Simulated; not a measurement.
# TeSe3I4As4, PBE: a self-consistent calculation at fixed positions

Program: an electronic-structure code (development build), plane waves with its own PAW datasets. The cell is a crystal's, with a point defect. It was generated, and needn't be a real material.

## Input

Lengths are in Å, energies in eV and positions fractional. Keys for the starting density, mixing and convergence are left out.

```yaml
crystal:
  lattice:
    - [8.805949, -0.315157, -0.177243]
    - [-0.14936, 4.393641, -0.01042]
    - [-0.852839, -0.000736, 9.853697]
  atoms:
    - { symbol: Te, position: [0.102641, 0.006931, 0.179215] }
    - { symbol: Se, position: [0.398, 0.558259, 0.330877] }
    - { symbol: Se, position: [0.898428, 0.968004, 0.809339] }
    - { symbol: Se, position: [0.58904, 0.485631, 0.665573] }
    - { symbol: I, position: [0.25946, 0.494529, 0.939278] }
    - { symbol: I, position: [0.233147, 0.98173, 0.580561] }
    - { symbol: I, position: [0.725586, 0.501467, 0.067144] }
    - { symbol: I, position: [0.760531, 0.061768, 0.427179] }
    - { symbol: As, position: [0.377512, 0.171403, 0.137095] }
    - { symbol: As, position: [0.146748, 0.654317, 0.347551] }
    - { symbol: As, position: [0.627283, 0.862617, 0.860269] }
    - { symbol: As, position: [0.868401, 0.419161, 0.620874] }
kpoints:
  mp_grid: { grid: [2, 4, 2], shift: [0.5, 0.0, 0.0] }
magnetization:
  spin_polarized: false
scf:
  occupations: { method: fermi_dirac }
  lower_state_search: "off"
hamiltonian:
  pseudopotentials: { kind: paw }
  xc: pbe
basis:
  ecutwfc: 420
```

## Result

- Free energy: -72863.2925 eV per cell, -6071.9410 eV per atom (its zero depends on the PAW datasets)
- Energy extrapolated to zero smearing: -72863.2910 eV per cell
- Valence electrons: 192
- k-points at the start of the run: 8
- Spin: not polarised

Electrons near each atom are the smooth valence density's integral over a sphere (radii in Å: Te 1.40, Se 1.40, I 1.40, As 1.40). The spheres may overlap, only waves up to 11 Å⁻¹ are summed, and the values aren't ionic charges.

| Atom | Electrons |
|---|---|
| Te 1 | 14.30 |
| Se 2 | 15.00 |
| Se 3 | 14.86 |
| Se 4 | 14.85 |
| I 5 | 15.07 |
| I 6 | 15.05 |
| I 7 | 15.04 |
| I 8 | 15.10 |
| As 9 | 13.88 |
| As 10 | 14.24 |
| As 11 | 13.76 |
| As 12 | 13.72 |

Long-wave Fourier components of the smooth valence density, as its integral over the cell times exp(-iG·r), in electrons:

| h k l | d, Å | Re | Im |
|---|---|---|---|
| 0 0 1 | 9.834 | -2.25 | -1.06 |
| 1 0 0 | 8.742 | -3.49 | -1.59 |
| 1 0 -1 | 6.909 | 27.1 | -2.78 |
| 1 0 1 | 6.214 | -42.0 | -0.69 |
| 0 0 2 | 4.917 | -4.96 | -3.30 |
| 1 0 -2 | 4.495 | -2.87 | 3.28 |
| 0 1 0 | 4.385 | -5.16 | 4.45 |
| 2 0 0 | 4.371 | -38.3 | -1.34 |
| 2 0 -1 | 4.162 | 0.61 | -6.89 |
| 1 0 2 | 4.103 | -2.28 | 3.06 |
| 1 -1 0 | 4.035 | 18.5 | -2.46 |
| 0 1 -1 | 4.016 | 0.39 | -2.76 |
| 0 1 1 | 3.995 | -6.01 | 1.33 |
| 2 0 1 | 3.845 | -0.19 | -0.10 |

This state isn't known to be the ground state.
